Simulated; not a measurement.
# PrO2, r2SCAN +U: a self-consistent calculation at fixed positions

Program: an electronic-structure code (development build), plane waves with its own PAW datasets. The cell is a known structure type with other elements put in, at an estimated volume. It was generated, and needn't be a real material.

## Input

Lengths are in Å, energies in eV and positions fractional. Keys for the starting density, mixing and convergence are left out.

```yaml
crystal:
  lattice:
    - [0.0, 2.65877314, 2.65877314]
    - [2.65877314, 0.0, 2.65877314]
    - [2.65877314, 2.65877314, 0.0]
  atoms:
    - { symbol: Pr, position: [0.0, 0.0, 0.0], spin: 1.0 }
    - { symbol: O, position: [0.25, 0.25, 0.25] }
    - { symbol: O, position: [0.75, 0.75, 0.75] }
kpoints:
  mp_grid: { grid: [6, 6, 6], shift: [0.0, 0.0, 0.0] }
magnetization:
  spin_polarized: true
scf:
  occupations: { method: fermi_dirac }
hamiltonian:
  pseudopotentials: { kind: paw }
  xc: r2scan
  hubbard:
    projectors: all-electron-ortho-atomic
    sites: [{ species: Pr, l: f, u_eff: 4.95 }]
basis:
  ecutwfc: 500
```

## Result

- Free energy: -8088.8542 eV per cell, -2696.2847 eV per atom (its zero depends on the PAW datasets)
- Energy extrapolated to zero smearing: -8088.8538 eV per cell
- Valence electrons: 25
- k-points at the start of the run: 112 (the crystal's symmetry wasn't imposed)
- Spin: collinear
- Total spin moment of the cell: about 1.0 μB

Electrons near each atom are the smooth valence density's integral over a sphere (radii in Å: Pr 1.40, O 0.95). The spheres may overlap, only waves up to 11 Å⁻¹ are summed, and the values aren't ionic charges. The spin moments are the program's own, from other spheres that don't overlap.

| Atom | Electrons | Spin moment, μB |
|---|---|---|
| Pr 1 | 10.50 | 1.11 |
| O 2 | 5.78 | -0.09 |
| O 3 | 5.78 | -0.09 |

Eigenvalues of the Hubbard occupation matrices (spin up; spin down):

- Pr 1 4f: 0.03 0.03 0.04 0.05 0.07 0.23 1.00; 0.02 0.02 0.02 0.03 0.04 0.04 0.10

Long-wave Fourier components of the smooth valence density, as its integral over the cell times exp(-iG·r), in electrons:

| h k l | d, Å | Re | Im |
|---|---|---|---|
| 0 0 1 | 3.070 | 5.66 | 0.00 |
| 0 1 0 | 3.070 | 5.66 | 0.00 |
| 1 0 0 | 3.070 | 5.66 | 0.00 |
| 1 1 1 | 3.070 | 5.66 | 0.00 |
| 0 1 1 | 2.659 | -3.92 | 0.00 |
| 1 0 1 | 2.659 | -3.92 | 0.00 |
| 1 1 0 | 2.659 | -3.93 | 0.00 |
| 0 1 -1 | 1.880 | 7.37 | 0.00 |
| 1 0 -1 | 1.880 | 7.37 | 0.00 |
| 1 1 2 | 1.880 | 7.33 | 0.00 |
| 1 2 1 | 1.880 | 7.37 | 0.00 |
| 1 -1 0 | 1.880 | 7.39 | 0.00 |
| 2 1 1 | 1.880 | 7.37 | 0.00 |
| 0 1 2 | 1.603 | 0.75 | 0.00 |

This state isn't known to be the ground state. An open f shell has many self-consistent states, and a run often ends in a higher one.
